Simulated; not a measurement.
# Si2Ba2Ge2H2Lu2Pb6, PBE: a self-consistent calculation at fixed positions

Program: an electronic-structure code (development build), plane waves with its own PAW datasets. The cell is a stack of two films. It was generated, and needn't be a real material.

## Input

Lengths are in Å, energies in eV and positions fractional. Keys for the starting density, mixing and convergence are left out.

```yaml
crystal:
  lattice:
    - [5.08901, -0.090499, -0.059185]
    - [-0.082507, 4.658668, -0.01084]
    - [-0.203906, -0.040963, 17.696502]
  atoms:
    - { symbol: Si, position: [0.575433, 0.015618, 0.043761] }
    - { symbol: Si, position: [0.634955, 0.510127, 0.248796] }
    - { symbol: Ba, position: [0.056163, 0.503762, 0.11697] }
    - { symbol: Ba, position: [0.039367, 0.012201, 0.323976] }
    - { symbol: Ge, position: [0.49464, 0.996953, 0.188339] }
    - { symbol: Ge, position: [0.514754, 0.51113, 0.387414] }
    - { symbol: H, position: [0.923768, 0.000934, 0.031981] }
    - { symbol: H, position: [0.935288, 0.492216, 0.254819] }
    - { symbol: Lu, position: [0.272836, 0.744346, 0.50515] }
    - { symbol: Lu, position: [0.287311, 0.765588, 0.776788] }
    - { symbol: Pb, position: [0.774418, 0.748437, 0.638841] }
    - { symbol: Pb, position: [0.800421, 0.785969, 0.924748] }
    - { symbol: Pb, position: [0.785921, 0.24196, 0.498011] }
    - { symbol: Pb, position: [0.766412, 0.256079, 0.769292] }
    - { symbol: Pb, position: [0.249783, 0.254462, 0.647071] }
    - { symbol: Pb, position: [0.262323, 0.262711, 0.920727] }
kpoints:
  mp_grid: { grid: [4, 4, 1], shift: [0.0, 0.0, 0.0] }
magnetization:
  spin_polarized: false
scf:
  occupations: { method: fermi_dirac }
  lower_state_search: "off"
hamiltonian:
  pseudopotentials: { kind: paw }
  xc: pbe
basis:
  ecutwfc: 420
```

## Result

- Free energy: -122697.2596 eV per cell, -7668.5787 eV per atom (its zero depends on the PAW datasets)
- Energy extrapolated to zero smearing: -122697.1255 eV per cell
- Valence electrons: 192
- k-points at the start of the run: 10
- Spin: not polarised

Electrons near each atom are the smooth valence density's integral over a sphere (radii in Å: Si 1.40, Ba 1.40, Ge 1.40, H 0.66, Lu 1.40, Pb 1.40). The spheres may overlap, only waves up to 11 Å⁻¹ are summed, and the values aren't ionic charges.

| Atom | Electrons |
|---|---|
| Si 1 | 3.18 |
| Si 2 | 3.40 |
| Ba 3 | 7.36 |
| Ba 4 | 7.39 |
| Ge 5 | 12.86 |
| Ge 6 | 12.95 |
| H 7 | 0.63 |
| H 8 | 0.73 |
| Lu 9 | 22.77 |
| Lu 10 | 22.72 |
| Pb 11 | 12.04 |
| Pb 12 | 12.04 |
| Pb 13 | 12.08 |
| Pb 14 | 12.05 |
| Pb 15 | 12.07 |
| Pb 16 | 12.00 |

Long-wave Fourier components of the smooth valence density, as its integral over the cell times exp(-iG·r), in electrons:

| h k l | d, Å | Re | Im |
|---|---|---|---|
| 0 0 1 | 17.693 | -23.2 | 29.8 |
| 0 0 2 | 8.846 | -1.83 | 5.89 |
| 0 0 3 | 5.898 | -24.3 | -4.60 |
| 1 0 0 | 5.086 | -14.4 | -20.2 |
| 1 0 -1 | 4.918 | -5.62 | -2.08 |
| 1 0 1 | 4.858 | 17.2 | 16.4 |
| 0 1 0 | 4.656 | 2.53 | 20.8 |
| 0 1 -1 | 4.509 | 20.9 | -8.68 |
| 0 1 1 | 4.497 | 1.77 | -9.32 |
| 1 0 -2 | 4.454 | 5.41 | 4.30 |
| 0 0 4 | 4.423 | 16.3 | 14.0 |
| 1 0 2 | 4.365 | 9.16 | -3.88 |
| 0 1 -2 | 4.129 | -6.81 | 10.8 |
| 0 1 2 | 4.112 | -11.3 | -6.64 |

This state isn't known to be the ground state.
